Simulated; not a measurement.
# Sn2Ni2Y, ωPBEh: a self-consistent calculation at fixed positions

Program: an electronic-structure code (development build), plane waves with its own PAW datasets. The cell is a known structure type with other elements put in, then strained and with its atoms displaced. It was generated, and needn't be a real material.

## Input

Lengths are in Å, energies in eV and positions fractional. Keys for the starting density, mixing and convergence are left out.

```yaml
crystal:
  lattice:
    - [0.08269, 4.460327, 0.176562]
    - [4.305161, 0.08269, -0.061715]
    - [2.26836, 2.058555, -5.140526]
  atoms:
    - { symbol: Sn, position: [0.41632, 0.373121, 0.248513] }
    - { symbol: Sn, position: [0.65957, 0.628264, 0.733367] }
    - { symbol: Ni, position: [0.750598, 0.210656, 0.500308] }
    - { symbol: Ni, position: [0.258774, 0.728343, 0.483128] }
    - { symbol: "Y", position: [0.024223, 0.054664, 0.996526] }
kpoints:
  mp_grid: { grid: [3, 3, 2], shift: [0, 0, 0] }
magnetization:
  spin_polarized: false
scf:
  occupations: { method: fermi_dirac, width: 0.0283 }
hamiltonian:
  pseudopotentials: { kind: paw }
  xc: wpbeh
basis:
  ecutwfc: 420
```

## Result

The hybrid ran on the mesh above. Its free energy and density were then corrected to a 4×5×4 mesh, by adding the change that a PBE run showed between the two meshes.

- Free energy: -27578.5379 eV per cell, -5515.7076 eV per atom (its zero depends on the PAW datasets)
- Valence electrons: 75
- k-points at the start of the run: 10
- Spin: not polarised

Electrons near each atom are the smooth valence density's integral over a sphere (radii in Å: Sn 1.40, Ni 1.38, Y 1.40). The spheres may overlap, only waves up to 11 Å⁻¹ are summed, and the values aren't ionic charges.

| Atom | Electrons |
|---|---|
| Sn 1 | 12.56 |
| Sn 2 | 12.57 |
| Ni 3 | 17.88 |
| Ni 4 | 17.78 |
| Y 5 | 8.72 |

Long-wave Fourier components of the smooth valence density, as its integral over the cell times exp(-iG·r), in electrons:

| h k l | d, Å | Re | Im |
|---|---|---|---|
| 0 0 1 | 5.184 | -25.6 | -1.58 |
| 1 0 0 | 4.213 | -8.30 | 2.47 |
| 0 1 1 | 4.017 | -7.32 | -2.95 |
| 1 0 1 | 3.971 | -7.08 | 1.46 |
| 0 1 0 | 3.930 | -5.82 | -1.93 |
| 1 1 1 | 3.155 | -5.91 | -11.7 |
| 1 -1 0 | 3.032 | -5.83 | 3.25 |
| 1 0 -1 | 2.843 | 17.7 | -4.29 |
| 1 1 0 | 2.738 | 29.9 | 2.04 |
| 0 1 2 | 2.736 | 14.4 | -0.55 |
| 1 -1 -1 | 2.710 | 29.4 | -6.21 |
| 0 1 -1 | 2.654 | 12.2 | -2.66 |
| 1 1 2 | 2.654 | 27.3 | 5.08 |
| 1 0 2 | 2.627 | 17.5 | -1.72 |

This state isn't known to be the ground state.
